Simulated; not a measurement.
# Nb2Ru6, PBE: a self-consistent calculation at fixed positions

Program: an electronic-structure code (development build), plane waves with its own PAW datasets. The cell is strained, with displaced atoms. It was generated, and needn't be a real material.

## Input

Lengths are in Å, energies in eV and positions fractional. Keys for the starting density, mixing and convergence are left out.

```yaml
crystal:
  lattice:
    - [7.553402, -0.08943, 0.016293]
    - [-0.044715, 4.004897, -0.098301]
    - [0.008147, -0.098301, 4.041893]
  atoms:
    - { symbol: Nb, position: [0.007248, 0.989736, 0.998936] }
    - { symbol: Nb, position: [0.505678, 0.018863, 0.002712] }
    - { symbol: Ru, position: [0.982493, 0.50644, 0.504139] }
    - { symbol: Ru, position: [0.506708, 0.493407, 0.50124] }
    - { symbol: Ru, position: [0.263671, 0.004325, 0.482867] }
    - { symbol: Ru, position: [0.752171, 0.986993, 0.512055] }
    - { symbol: Ru, position: [0.250451, 0.496312, 0.002397] }
    - { symbol: Ru, position: [0.751701, 0.496517, 0.002554] }
kpoints:
  mp_grid: { grid: [3, 5, 5], shift: [0.0, 0.5, 0.0] }
magnetization:
  spin_polarized: false
scf:
  occupations: { method: fermi_dirac }
  lower_state_search: "off"
hamiltonian:
  pseudopotentials: { kind: paw }
  xc: pbe
basis:
  ecutwfc: 420
```

## Result

- Free energy: -44377.3049 eV per cell, -5547.1631 eV per atom (its zero depends on the PAW datasets)
- Energy extrapolated to zero smearing: -44377.1460 eV per cell
- Valence electrons: 122
- k-points at the start of the run: 38
- Spin: not polarised

Electrons near each atom are the smooth valence density's integral over a sphere (radii in Å: Nb 1.40, Ru 1.40). The spheres may overlap, only waves up to 11 Å⁻¹ are summed, and the values aren't ionic charges.

| Atom | Electrons |
|---|---|
| Nb 1 | 11.45 |
| Nb 2 | 11.51 |
| Ru 3 | 15.25 |
| Ru 4 | 15.28 |
| Ru 5 | 15.23 |
| Ru 6 | 15.33 |
| Ru 7 | 15.23 |
| Ru 8 | 15.34 |

Long-wave Fourier components of the smooth valence density, as its integral over the cell times exp(-iG·r), in electrons:

| h k l | d, Å | Re | Im |
|---|---|---|---|
| 1 0 0 | 7.552 | -1.03 | 2.16 |
| 0 0 1 | 4.038 | -6.09 | -0.44 |
| 0 1 0 | 4.000 | -6.30 | -0.38 |
| 2 0 0 | 3.776 | -6.36 | 2.77 |
| 1 -1 0 | 3.569 | 0.39 | -4.18 |
| 1 0 1 | 3.566 | -1.12 | -1.31 |
| 1 0 -1 | 3.556 | 2.99 | -2.33 |
| 1 1 0 | 3.502 | -1.97 | 0.68 |
| 0 1 -1 | 2.914 | -5.58 | -0.90 |
| 2 -1 0 | 2.778 | -5.16 | -0.22 |
| 0 1 1 | 2.775 | -5.67 | -1.61 |
| 2 0 1 | 2.763 | -5.47 | -2.95 |
| 2 0 -1 | 2.753 | -5.66 | -4.50 |
| 1 -1 1 | 2.736 | -2.08 | 0.98 |

This state isn't known to be the ground state.
